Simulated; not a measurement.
# Sr2BeMgO6, PBEsol: a self-consistent calculation at fixed positions

Program: an electronic-structure code (development build), plane waves with its own PAW datasets. The cell is a known structure type with other elements put in, at an estimated volume, with no exact symmetry. It was generated, and needn't be a real material.

## Input

Lengths are in Å, energies in eV and positions fractional. Keys for the starting density, mixing and convergence are left out.

```yaml
crystal:
  lattice:
    - [-0.02059059, 5.4062974, -0.00154142]
    - [5.35138816, -0.02094799, -0.01959625]
    - [2.67749956, 2.6931554, -3.80275911]
  atoms:
    - { symbol: Sr, position: [0.23492, 0.744386, 0.498425] }
    - { symbol: Sr, position: [0.749277, 0.239938, 0.493279] }
    - { symbol: Be, position: [0.992591, 0.001081, 0.011465] }
    - { symbol: Mg, position: [0.51407, 0.51606, 0.976392] }
    - { symbol: O, position: [0.244433, 0.237045, 0.512849] }
    - { symbol: O, position: [0.744041, 0.757467, 0.498798] }
    - { symbol: O, position: [0.203888, 0.257435, 0.016972] }
    - { symbol: O, position: [0.780991, 0.733954, 0.993015] }
    - { symbol: O, position: [0.269903, 0.784991, 0.988909] }
    - { symbol: O, position: [0.7357, 0.206, 0.013221] }
kpoints:
  mp_grid: { grid: [4, 4, 5], shift: [0.0, 0.0, 0.5] }
magnetization:
  spin_polarized: false
scf:
  occupations: { method: fermi_dirac, width: 0.0671 }
  lower_state_search: "off"
hamiltonian:
  pseudopotentials: { kind: paw }
  xc: pbesol
basis:
  ecutwfc: 420
```

## Result

- Free energy: -12354.8287 eV per cell, -1235.4829 eV per atom (its zero depends on the PAW datasets)
- Energy extrapolated to zero smearing: -12354.7402 eV per cell
- Valence electrons: 68
- k-points at the start of the run: 42
- Spin: not polarised

Electrons near each atom are the smooth valence density's integral over a sphere (radii in Å: Sr 1.40, Be 1.31, Mg 1.40, O 0.95). The spheres may overlap, only waves up to 11 Å⁻¹ are summed, and the values aren't ionic charges.

| Atom | Electrons |
|---|---|
| Sr 1 | 8.13 |
| Sr 2 | 8.14 |
| Be 3 | 3.11 |
| Mg 4 | 10.70 |
| O 5 | 5.50 |
| O 6 | 5.59 |
| O 7 | 5.55 |
| O 8 | 5.54 |
| O 9 | 5.53 |
| O 10 | 5.54 |

Long-wave Fourier components of the smooth valence density, as its integral over the cell times exp(-iG·r), in electrons:

| h k l | d, Å | Re | Im |
|---|---|---|---|
| 1 0 1 | 4.403 | -5.69 | -0.55 |
| 1 0 0 | 4.401 | -5.21 | 0.98 |
| 0 1 1 | 4.387 | -7.60 | -0.47 |
| 0 1 0 | 4.358 | -4.50 | 0.93 |
| 1 -1 0 | 3.818 | 6.45 | 0.99 |
| 0 0 1 | 3.792 | 6.75 | 0.78 |
| 1 1 1 | 3.788 | 6.60 | -2.06 |
| 2 0 1 | 2.703 | 7.77 | 0.99 |
| 1 -1 -1 | 2.697 | 6.36 | -0.82 |
| 1 1 2 | 2.687 | 6.72 | 1.94 |
| 1 -1 1 | 2.684 | 6.90 | 1.79 |
| 0 2 1 | 2.676 | 7.79 | 0.00 |
| 1 1 0 | 2.673 | 6.42 | -1.45 |
| 2 -1 0 | 2.308 | -3.68 | 0.76 |

This state isn't known to be the ground state.
